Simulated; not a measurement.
# Y2Rh4, a composed functional: a self-consistent calculation at fixed positions

Program: an electronic-structure code (development build), plane waves with its own PAW datasets. The cell is a crystal's, with a point defect. It was generated, and needn't be a real material.

## Input

Lengths are in Å, energies in eV and positions fractional. Keys for the starting density, mixing and convergence are left out.

```yaml
crystal:
  lattice:
    - [0.047915, 3.756825, 3.773175]
    - [3.825905, 0.017648, 3.803443]
    - [3.812248, 3.773435, 0.031305]
  atoms:
    - { symbol: "Y", position: [0.002142, 0.996449, 0.999926] }
    - { symbol: Rh, position: [0.238492, 0.257652, 0.246672] }
    - { symbol: Rh, position: [0.629609, 0.622296, 0.608326] }
    - { symbol: "Y", position: [0.122175, 0.637255, 0.623701] }
    - { symbol: Rh, position: [0.626581, 0.628873, 0.122211] }
    - { symbol: Rh, position: [0.643283, 0.113416, 0.616198] }
kpoints:
  mp_grid: { grid: [4, 4, 4], shift: [0.5, 0.5, 0.0] }
magnetization:
  spin_polarized: false
scf:
  occupations: { method: fermi_dirac, width: 0.0132 }
  lower_state_search: "off"
hamiltonian:
  pseudopotentials: { kind: paw }
  xc: { exchange: { slater: 0.38, rpbe: 0.62 }, correlation: pbe }
basis:
  ecutwfc: 420
```

## Result

- Free energy: -32960.4925 eV per cell, -5493.4154 eV per atom (its zero depends on the PAW datasets)
- Energy extrapolated to zero smearing: -32960.4892 eV per cell
- Valence electrons: 90
- k-points at the start of the run: 32
- Spin: not polarised

Electrons near each atom are the smooth valence density's integral over a sphere (radii in Å: Y 1.40, Rh 1.40). The spheres may overlap, only waves up to 11 Å⁻¹ are summed, and the values aren't ionic charges.

| Atom | Electrons |
|---|---|
| Y 1 | 8.91 |
| Rh 2 | 15.94 |
| Rh 3 | 16.35 |
| Y 4 | 9.44 |
| Rh 5 | 16.37 |
| Rh 6 | 16.37 |

Long-wave Fourier components of the smooth valence density, as its integral over the cell times exp(-iG·r), in electrons:

| h k l | d, Å | Re | Im |
|---|---|---|---|
| 1 1 1 | 4.396 | -9.33 | -0.10 |
| 0 1 0 | 4.368 | -6.94 | 2.69 |
| 0 0 1 | 4.348 | -8.51 | -0.17 |
| 1 0 0 | 4.322 | -13.4 | 11.3 |
| 0 1 1 | 3.795 | -6.49 | 6.40 |
| 1 1 0 | 3.772 | -5.65 | -6.14 |
| 1 0 1 | 3.756 | -6.03 | -7.10 |
| 1 2 1 | 2.697 | 9.23 | -2.80 |
| 1 1 2 | 2.682 | 9.19 | -0.77 |
| 2 1 1 | 2.662 | 19.0 | -0.54 |
| 0 1 -1 | 2.662 | 8.95 | -1.57 |
| 1 -1 0 | 2.658 | 19.1 | 2.12 |
| 1 0 -1 | 2.654 | 18.8 | -2.19 |
| 1 2 2 | 2.301 | 20.4 | -20.0 |

This state isn't known to be the ground state.
